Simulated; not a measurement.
# Sc2Si2O8, a composed functional: a self-consistent calculation at fixed positions

Program: an electronic-structure code (development build), plane waves with its own PAW datasets. The cell is a known structure type with other elements put in, then strained and with its atoms displaced. It was generated, and needn't be a real material.

## Input

Lengths are in Å, energies in eV and positions fractional. Keys for the starting density, mixing and convergence are left out.

```yaml
crystal:
  lattice:
    - [-3.365902, 3.294439, 3.00752]
    - [3.303099, -3.443079, 3.102128]
    - [3.393334, 3.470511, -3.171347]
  atoms:
    - { symbol: Sc, position: [0.86049, 0.129349, 0.72242] }
    - { symbol: Sc, position: [0.11224, 0.888914, 0.257478] }
    - { symbol: Si, position: [0.341415, 0.622034, 0.746329] }
    - { symbol: Si, position: [0.627189, 0.392525, 0.246185] }
    - { symbol: O, position: [0.278701, 0.204034, 0.072648] }
    - { symbol: O, position: [0.197875, 0.65812, 0.952064] }
    - { symbol: O, position: [0.622001, 0.182754, 0.411312] }
    - { symbol: O, position: [0.254112, 0.277775, 0.582649] }
    - { symbol: O, position: [0.722043, 0.779115, 0.92155] }
    - { symbol: O, position: [0.804839, 0.729448, 0.426562] }
    - { symbol: O, position: [0.357516, 0.784767, 0.555274] }
    - { symbol: O, position: [0.807933, 0.357053, 0.052117] }
kpoints:
  mp_grid: { grid: [4, 4, 4], shift: [0.5, 0.5, 0.0] }
magnetization:
  spin_polarized: false
scf:
  occupations: { method: gaussian, width: 0.1 }
  lower_state_search: "off"
hamiltonian:
  pseudopotentials: { kind: paw }
  xc: { exchange: r2scan, correlation: pbe }
basis:
  ecutwfc: 500
```

## Result

- Free energy: -10120.1724 eV per cell, -843.3477 eV per atom (its zero depends on the PAW datasets)
- Energy extrapolated to zero smearing: -10120.1436 eV per cell
- Valence electrons: 78
- k-points at the start of the run: 32
- Spin: not polarised

Electrons near each atom are the smooth valence density's integral over a sphere (radii in Å: Sc 1.40, Si 1.40, O 0.95). The spheres may overlap, only waves up to 11 Å⁻¹ are summed, and the values aren't ionic charges.

| Atom | Electrons |
|---|---|
| Sc 1 | 9.49 |
| Sc 2 | 9.69 |
| Si 3 | 6.71 |
| Si 4 | 7.36 |
| O 5 | 5.86 |
| O 6 | 5.81 |
| O 7 | 5.75 |
| O 8 | 5.82 |
| O 9 | 5.71 |
| O 10 | 5.95 |
| O 11 | 5.78 |
| O 12 | 5.72 |

Long-wave Fourier components of the smooth valence density, as its integral over the cell times exp(-iG·r), in electrons:

| h k l | d, Å | Re | Im |
|---|---|---|---|
| 0 0 1 | 4.774 | -1.12 | -0.87 |
| 1 -1 0 | 4.739 | 0.06 | -2.19 |
| 0 1 -1 | 4.643 | -8.08 | 1.59 |
| 1 0 -1 | 4.557 | 7.17 | 0.76 |
| 0 1 0 | 4.465 | 6.68 | 0.31 |
| 1 0 0 | 4.425 | 4.95 | -0.18 |
| 1 -1 1 | 3.379 | -22.3 | -1.39 |
| 1 -1 -1 | 3.348 | 20.0 | -0.09 |
| 1 1 -1 | 3.052 | -0.86 | -2.50 |
| 0 1 -2 | 2.769 | 4.31 | 1.99 |
| 1 0 -2 | 2.742 | 3.78 | -1.08 |
| 1 -2 1 | 2.735 | 1.31 | -1.91 |
| 1 -2 0 | 2.689 | 2.09 | -1.01 |
| 2 -1 -1 | 2.682 | -2.87 | 4.00 |

This state isn't known to be the ground state.
